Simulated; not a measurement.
# NClCa2, a composed functional: a self-consistent calculation at fixed positions

Program: an electronic-structure code (development build), plane waves with its own PAW datasets. The cell is a known structure type with other elements put in, at an estimated volume. It was generated, and needn't be a real material.

## Input

Lengths are in Å, energies in eV and positions fractional. Keys for the starting density, mixing and convergence are left out.

```yaml
crystal:
  lattice:
    - [1.896024, 3.284004, 0.0]
    - [-1.896024, 3.284004, 0.0]
    - [0.0, -2.189336, 6.792941]
  atoms:
    - { symbol: "N", position: [0.5, 0.5, 0.5] }
    - { symbol: Cl, position: [0.0, 0.0, 0.0] }
    - { symbol: Ca, position: [0.2308, 0.2308, 0.6924] }
    - { symbol: Ca, position: [0.7692, 0.7692, 0.3076] }
kpoints:
  mp_grid: { grid: [3, 3, 2], shift: [0, 0, 0] }
magnetization:
  spin_polarized: false
scf:
  occupations: { method: gaussian, width: 0.0109 }
hamiltonian:
  pseudopotentials: { kind: paw }
  xc: { preset: r2scan0, exx: 0.331 }
basis:
  ecutwfc: 500
```

## Result

The hybrid ran on the mesh above. Its free energy and density were then corrected to a 6×6×3 mesh, by adding the change that an r2SCAN run showed between the two meshes.

- Free energy: -5117.4546 eV per cell, -1279.3636 eV per atom (its zero depends on the PAW datasets)
- Valence electrons: 32
- k-points at the start of the run: 8
- Spin: not polarised

Electrons near each atom are the smooth valence density's integral over a sphere (radii in Å: N 1.02, Cl 1.28, Ca 1.40). The spheres may overlap, only waves up to 11 Å⁻¹ are summed, and the values aren't ionic charges.

| Atom | Electrons |
|---|---|
| N 1 | 4.71 |
| Cl 2 | 6.27 |
| Ca 3 | 8.42 |
| Ca 4 | 8.42 |

Long-wave Fourier components of the smooth valence density, as its integral over the cell times exp(-iG·r), in electrons:

| h k l | d, Å | Re | Im |
|---|---|---|---|
| 0 0 1 | 6.793 | -4.96 | 0.00 |
| 0 0 2 | 3.397 | -1.06 | 0.00 |
| 0 1 0 | 3.242 | 1.48 | 0.00 |
| 1 0 0 | 3.242 | 1.48 | 0.00 |
| 1 1 -1 | 3.242 | 1.48 | 0.00 |
| 0 1 -1 | 3.126 | -3.78 | 0.00 |
| 1 0 -1 | 3.126 | -3.78 | 0.00 |
| 1 1 0 | 3.126 | -3.78 | 0.00 |
| 0 1 1 | 2.760 | 15.7 | 0.00 |
| 1 0 1 | 2.760 | 15.7 | 0.00 |
| 1 1 -2 | 2.760 | 15.7 | 0.00 |
| 0 1 -2 | 2.557 | 5.27 | 0.00 |
| 1 0 -2 | 2.557 | 5.27 | 0.00 |
| 1 1 1 | 2.557 | 5.27 | 0.00 |

This state isn't known to be the ground state.
